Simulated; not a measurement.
# O6V4, r2SCAN: a self-consistent calculation at fixed positions

Program: an electronic-structure code (development build), plane waves with its own PAW datasets. The cell matches entry 1539770 of the Crystallography Open Database, at 1.000 times its volume per atom.

## Input

Lengths are in Å, energies in eV and positions fractional. Keys for the starting density, mixing and convergence are left out.

```yaml
crystal:
  lattice:
    - [4.3, 2.501, 0.0]
    - [4.3, -2.501, 0.0]
    - [5.57146, 0.0, -4.64691]
  atoms:
    - { symbol: O, position: [0.193, 0.503, 0.245] }
    - { symbol: O, position: [0.497, 0.807, 0.255] }
    - { symbol: O, position: [0.807, 0.497, 0.755] }
    - { symbol: O, position: [0.503, 0.193, 0.745] }
    - { symbol: O, position: [0.191, 0.809, 0.75] }
    - { symbol: O, position: [0.809, 0.191, 0.25] }
    - { symbol: V, position: [0.7717, 0.7701, 0.9553], spin: 2.0 }
    - { symbol: V, position: [0.2299, 0.2283, 0.5447], spin: 2.0 }
    - { symbol: V, position: [0.2283, 0.2299, 0.0447], spin: 2.0 }
    - { symbol: V, position: [0.7701, 0.7717, 0.4553], spin: 2.0 }
kpoints:
  mp_grid: { grid: [5, 5, 4], shift: [0.5, 0.5, 0.0] }
magnetization:
  spin_polarized: true
scf:
  occupations: { method: fermi_dirac }
hamiltonian:
  pseudopotentials: { kind: paw }
  xc: r2scan
basis:
  ecutwfc: 500
```

## Result

- Free energy: -15079.1521 eV per cell, -1507.9152 eV per atom (its zero depends on the PAW datasets)
- Energy extrapolated to zero smearing: -15079.1023 eV per cell
- Valence electrons: 88
- k-points at the start of the run: 51 (the crystal's symmetry wasn't imposed)
- Spin: collinear
- Total spin moment of the cell: about 0.0 μB

Electrons near each atom are the smooth valence density's integral over a sphere (radii in Å: O 0.95, V 1.40). The spheres may overlap, only waves up to 11 Å⁻¹ are summed, and the values aren't ionic charges. The spin moments are the program's own, from other spheres that don't overlap.

| Atom | Electrons | Spin moment, μB |
|---|---|---|
| O 1 | 5.78 | 0.00 |
| O 2 | 5.78 | 0.00 |
| O 3 | 5.78 | 0.00 |
| O 4 | 5.78 | 0.00 |
| O 5 | 6.26 | 0.00 |
| O 6 | 6.26 | 0.00 |
| V 7 | 14.29 | 0.65 |
| V 8 | 14.29 | -0.65 |
| V 9 | 14.29 | -0.65 |
| V 10 | 14.29 | 0.65 |

Long-wave Fourier components of the smooth valence density, as its integral over the cell times exp(-iG·r), in electrons:

| h k l | d, Å | Re | Im |
|---|---|---|---|
| 1 0 1 | 4.109 | 0.20 | 0.00 |
| 0 1 1 | 4.109 | -0.20 | 0.00 |
| 1 0 0 | 3.703 | 2.09 | 0.00 |
| 0 1 0 | 3.703 | 2.09 | 0.00 |
| 1 1 2 | 3.603 | -37.7 | 0.00 |
| 1 1 0 | 2.754 | -27.3 | 0.00 |
| 0 1 2 | 2.690 | -10.9 | 0.00 |
| 1 0 2 | 2.690 | -10.9 | 0.00 |
| 1 -1 0 | 2.501 | 17.1 | 0.00 |
| 1 2 2 | 2.486 | -6.83 | 0.00 |
| 2 1 2 | 2.486 | -6.83 | 0.00 |
| 0 1 -1 | 2.362 | -0.54 | 0.00 |
| 1 0 -1 | 2.362 | 0.54 | 0.00 |
| 0 0 2 | 2.324 | 0.96 | 0.00 |

This state isn't known to be the ground state.
